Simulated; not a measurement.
# F4Ni2, a composed functional: a self-consistent calculation at fixed positions

Program: an electronic-structure code (development build), plane waves with its own PAW datasets. The cell is a known structure type with other elements put in, at an estimated volume. It was generated, and needn't be a real material.

## Input

Lengths are in Å, energies in eV and positions fractional. Keys for the starting density, mixing and convergence are left out.

```yaml
crystal:
  lattice:
    - [4.68286808, 0.0, 0.0]
    - [0.0, 4.68286808, 0.0]
    - [0.0, 0.0, 3.01988865]
  atoms:
    - { symbol: F, position: [0.327, 0.327, 0.0] }
    - { symbol: F, position: [0.173, 0.827, 0.5] }
    - { symbol: F, position: [0.673, 0.673, 0.0] }
    - { symbol: F, position: [0.827, 0.173, 0.5] }
    - { symbol: Ni, position: [0.0, 0.0, 0.0], spin: 2.0 }
    - { symbol: Ni, position: [0.5, 0.5, 0.5], spin: 2.0 }
kpoints:
  mp_grid: { grid: [2, 2, 4], shift: [0, 0, 0] }
magnetization:
  spin_polarized: true
scf:
  occupations: { method: gaussian, width: 0.0253 }
  lower_state_search: full
hamiltonian:
  pseudopotentials: { kind: paw }
  xc:
    exchange: pbe
    correlation: pbe
    exx: { coeff: 0.289, omega: 0.176 }
basis:
  ecutwfc: 420
```

## Result

The hybrid ran on the mesh above. Its free energy and density were then corrected to a 4×4×6 mesh, by adding the change that a PBE run showed between the two meshes.

- Free energy: -14910.5595 eV per cell, -2485.0933 eV per atom (its zero depends on the PAW datasets)
- Valence electrons: 64
- Spin: collinear
- Total spin moment of the cell: about 0.0 μB

Electrons near each atom are the smooth valence density's integral over a sphere (radii in Å: F 0.96, Ni 1.38). The spheres may overlap, only waves up to 11 Å⁻¹ are summed, and the values aren't ionic charges. The spin moments are the program's own, from other spheres that don't overlap.

| Atom | Electrons | Spin moment, μB |
|---|---|---|
| F 1 | 6.82 | 0.04 |
| F 2 | 6.82 | -0.04 |
| F 3 | 6.82 | 0.04 |
| F 4 | 6.82 | -0.04 |
| Ni 5 | 17.92 | -1.74 |
| Ni 6 | 17.92 | 1.74 |

Long-wave Fourier components of the smooth valence density, as its integral over the cell times exp(-iG·r), in electrons:

| h k l | d, Å | Re | Im |
|---|---|---|---|
| 1 1 0 | 3.311 | 32.9 | 0.00 |
| 1 -1 0 | 3.311 | 32.9 | 0.00 |
| 0 1 1 | 2.538 | 15.4 | 0.00 |
| 0 1 -1 | 2.538 | 15.4 | 0.00 |
| 1 0 1 | 2.538 | 15.4 | 0.00 |
| 1 0 -1 | 2.538 | 15.4 | 0.00 |
| 0 2 0 | 2.341 | 13.0 | 0.00 |
| 2 0 0 | 2.341 | 13.0 | 0.00 |
| 1 1 1 | 2.231 | -14.0 | 0.00 |
| 1 1 -1 | 2.231 | -14.0 | 0.00 |
| 1 -1 1 | 2.231 | 14.0 | 0.00 |
| 1 -1 -1 | 2.231 | 14.0 | 0.00 |
| 1 2 0 | 2.094 | 12.3 | 0.00 |
| 1 -2 0 | 2.094 | -12.3 | 0.00 |

This state isn't known to be the ground state.
